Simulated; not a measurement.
# Br4Se4, a composed functional: a self-consistent calculation at fixed positions

Program: an electronic-structure code (development build), plane waves with its own PAW datasets. The cell is a known structure type with other elements put in, at an estimated volume, with no exact symmetry. It was generated, and needn't be a real material.

## Input

Lengths are in Å, energies in eV and positions fractional. Keys for the starting density, mixing and convergence are left out.

```yaml
crystal:
  lattice:
    - [-14.23066377, -0.02988411, -0.1649493]
    - [0.02454792, -3.51467013, 2.73201692]
    - [0.03958564, 3.48357624, 2.69177425]
  atoms:
    - { symbol: Br, position: [0.848029, 0.944344, 0.047043] }
    - { symbol: Br, position: [0.169171, 0.057347, 0.93403] }
    - { symbol: Br, position: [0.668578, 0.400253, 0.59666] }
    - { symbol: Br, position: [0.338354, 0.578109, 0.474795] }
    - { symbol: Se, position: [0.959341, 0.200609, 0.41248] }
    - { symbol: Se, position: [0.046591, 0.404455, 0.183923] }
    - { symbol: Se, position: [0.543431, 0.674652, 0.923102] }
    - { symbol: Se, position: [0.451541, 0.875668, 0.662532] }
kpoints:
  mp_grid: { grid: [2, 4, 4], shift: [0.0, 0.0, 0.5] }
magnetization:
  spin_polarized: false
scf:
  occupations: { method: methfessel_paxton, width: 0.0162 }
  lower_state_search: "off"
hamiltonian:
  pseudopotentials: { kind: paw }
  xc: { exchange: { slater: 0.7, b88: 0.3 }, correlation: pbe }
basis:
  ecutwfc: 420
```

## Result

- Free energy: -32325.8965 eV per cell, -4040.7371 eV per atom (its zero depends on the PAW datasets)
- Energy extrapolated to zero smearing: -32325.8965 eV per cell
- Valence electrons: 92
- k-points at the start of the run: 16
- Spin: not polarised

Electrons near each atom are the smooth valence density's integral over a sphere (radii in Å: Br 1.40, Se 1.40). The spheres may overlap, only waves up to 11 Å⁻¹ are summed, and the values aren't ionic charges.

| Atom | Electrons |
|---|---|
| Br 1 | 6.04 |
| Br 2 | 5.99 |
| Br 3 | 5.97 |
| Br 4 | 6.26 |
| Se 5 | 15.47 |
| Se 6 | 15.41 |
| Se 7 | 15.18 |
| Se 8 | 15.51 |

Long-wave Fourier components of the smooth valence density, as its integral over the cell times exp(-iG·r), in electrons:

| h k l | d, Å | Re | Im |
|---|---|---|---|
| 1 0 0 | 14.228 | 0.43 | -1.24 |
| 2 0 0 | 7.114 | 38.7 | 0.52 |
| 3 0 0 | 4.742 | 1.00 | -0.91 |
| 0 1 0 | 4.310 | -2.57 | 0.40 |
| 0 0 1 | 4.262 | -0.71 | 0.83 |
| 1 -1 0 | 4.144 | -3.29 | 37.3 |
| 1 1 0 | 4.107 | 0.67 | -37.9 |
| 1 0 -1 | 4.107 | -1.65 | 35.4 |
| 1 0 1 | 4.060 | -2.05 | -32.8 |
| 2 -1 0 | 3.713 | 0.65 | 13.8 |
| 2 0 -1 | 3.691 | 0.49 | -14.2 |
| 2 1 0 | 3.661 | -6.03 | 15.9 |
| 2 0 1 | 3.623 | -1.99 | -19.5 |
| 4 0 0 | 3.557 | 12.0 | 1.21 |

This state isn't known to be the ground state.
